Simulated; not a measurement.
# Pd9Sn3, r2SCAN: a self-consistent calculation at fixed positions

Program: an electronic-structure code (development build), plane waves with its own PAW datasets. The cell is a slab in vacuum. It was generated, and needn't be a real material.

## Input

Lengths are in Å, energies in eV and positions fractional. Keys for the starting density, mixing and convergence are left out.

```yaml
crystal:
  lattice:
    - [3.950826, 0.0, 0.0]
    - [0.109512, 4.133906, 0.0]
    - [0.0, 0.0, 20.240688]
  atoms:
    - { symbol: Pd, position: [0.109941, 0.528762, 0.046856] }
    - { symbol: Pd, position: [0.957995, 0.434032, 0.243306] }
    - { symbol: Pd, position: [0.929668, 0.430826, 0.445095] }
    - { symbol: Pd, position: [0.575051, 0.91179, 0.054019] }
    - { symbol: Pd, position: [0.497148, 0.895069, 0.252324] }
    - { symbol: Pd, position: [0.470316, 0.977067, 0.462545] }
    - { symbol: Pd, position: [0.480538, 0.463714, 0.147958] }
    - { symbol: Pd, position: [0.50593, 0.556238, 0.366184] }
    - { symbol: Pd, position: [0.343929, 0.399124, 0.553857] }
    - { symbol: Sn, position: [0.010886, 0.090429, 0.156973] }
    - { symbol: Sn, position: [0.001963, 0.995386, 0.350397] }
    - { symbol: Sn, position: [0.844873, 0.930808, 0.566713] }
kpoints:
  mp_grid: { grid: [5, 4, 1], shift: [0.0, 0.0, 0.0] }
magnetization:
  spin_polarized: false
scf:
  occupations: { method: fermi_dirac, width: 0.1128 }
  lower_state_search: "off"
hamiltonian:
  pseudopotentials: { kind: paw }
  xc: r2scan
basis:
  ecutwfc: 500
```

## Result

- Free energy: -80986.6657 eV per cell, -6748.8888 eV per atom (its zero depends on the PAW datasets)
- Energy extrapolated to zero smearing: -80986.5309 eV per cell
- Valence electrons: 204
- k-points at the start of the run: 11
- Spin: not polarised

Electrons near each atom are the smooth valence density's integral over a sphere (radii in Å: Pd 1.40, Sn 1.40). The spheres may overlap, only waves up to 11 Å⁻¹ are summed, and the values aren't ionic charges.

| Atom | Electrons |
|---|---|
| Pd 1 | 17.27 |
| Pd 2 | 17.57 |
| Pd 3 | 17.47 |
| Pd 4 | 17.25 |
| Pd 5 | 17.37 |
| Pd 6 | 17.42 |
| Pd 7 | 17.56 |
| Pd 8 | 17.52 |
| Pd 9 | 17.26 |
| Sn 10 | 12.60 |
| Sn 11 | 12.30 |
| Sn 12 | 12.17 |

Long-wave Fourier components of the smooth valence density, as its integral over the cell times exp(-iG·r), in electrons:

| h k l | d, Å | Re | Im |
|---|---|---|---|
| 0 0 1 | 20.241 | -30.9 | -95.5 |
| 0 0 2 | 10.120 | 28.3 | -22.1 |
| 0 0 3 | 6.747 | -18.1 | -14.4 |
| 0 0 4 | 5.060 | 8.88 | -19.6 |
| 0 1 0 | 4.134 | -13.1 | 1.34 |
| 0 1 1 | 4.050 | -0.05 | 16.8 |
| 0 1 -1 | 4.050 | -4.90 | -0.12 |
| 0 0 5 | 4.048 | 13.1 | -13.8 |
| 1 0 0 | 3.949 | -13.4 | -1.15 |
| 1 0 1 | 3.876 | 6.79 | 1.65 |
| 1 0 -1 | 3.876 | 0.47 | -8.96 |
| 0 1 2 | 3.827 | -8.48 | 2.69 |
| 0 1 -2 | 3.827 | 5.29 | -1.06 |
| 1 0 2 | 3.679 | -13.0 | -3.64 |

This state isn't known to be the ground state.
